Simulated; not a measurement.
# CdNb3, a composed functional: a self-consistent calculation at fixed positions

Program: an electronic-structure code (development build), plane waves with its own PAW datasets. The cell is a known structure type with other elements put in, then strained and with its atoms displaced. It was generated, and needn't be a real material.

## Input

Lengths are in Å, energies in eV and positions fractional. Keys for the starting density, mixing and convergence are left out.

```yaml
crystal:
  lattice:
    - [5.354626, 0.00065, -8.4e-05]
    - [0.00065, 5.343906, 0.013242]
    - [-8.4e-05, 0.013242, 5.344325]
  atoms:
    - { symbol: Cd, position: [0.023696, 0.036655, 0.946023] }
    - { symbol: Nb, position: [0.579904, 0.953544, 0.418443] }
    - { symbol: Nb, position: [0.951429, 0.550942, 0.500235] }
    - { symbol: Nb, position: [0.487473, 0.429955, 0.895537] }
kpoints:
  mp_grid: { grid: [2, 2, 2], shift: [0, 0, 0] }
magnetization:
  spin_polarized: false
scf:
  occupations: { method: methfessel_paxton, width: 0.0452 }
hamiltonian:
  pseudopotentials: { kind: paw }
  xc: { preset: r2scan0, exx: 0.068 }
basis:
  ecutwfc: 500
```

## Result

The hybrid ran on the mesh above. Its free energy and density were then corrected to a 4×4×4 mesh, by adding the change that an r2SCAN run showed between the two meshes.

- Free energy: -21946.7165 eV per cell, -5486.6791 eV per atom (its zero depends on the PAW datasets)
- Valence electrons: 59
- k-points at the start of the run: 8
- Spin: not polarised

Electrons near each atom are the smooth valence density's integral over a sphere (radii in Å: Cd 1.40, Nb 1.40). The spheres may overlap, only waves up to 11 Å⁻¹ are summed, and the values aren't ionic charges.

| Atom | Electrons |
|---|---|
| Cd 1 | 18.51 |
| Nb 2 | 10.74 |
| Nb 3 | 10.77 |
| Nb 4 | 10.71 |

Long-wave Fourier components of the smooth valence density, as its integral over the cell times exp(-iG·r), in electrons:

| h k l | d, Å | Re | Im |
|---|---|---|---|
| 1 0 0 | 5.355 | 7.78 | 4.78 |
| 0 0 1 | 5.344 | 5.26 | 7.14 |
| 0 1 0 | 5.344 | 7.77 | -2.11 |
| 0 1 1 | 3.788 | 13.8 | -14.4 |
| 1 1 0 | 3.783 | 5.12 | 0.24 |
| 1 0 -1 | 3.783 | 3.17 | -12.3 |
| 1 0 1 | 3.783 | 9.44 | -5.17 |
| 1 -1 0 | 3.782 | 10.8 | -0.71 |
| 0 1 -1 | 3.769 | 4.69 | -7.28 |
| 1 1 1 | 3.093 | 29.7 | 7.56 |
| 1 -1 -1 | 3.092 | 23.9 | -11.7 |
| 1 1 -1 | 3.083 | 28.9 | -14.5 |
| 1 -1 1 | 3.082 | 30.8 | 9.56 |
| 2 0 0 | 2.677 | 25.2 | -4.35 |

This state isn't known to be the ground state.
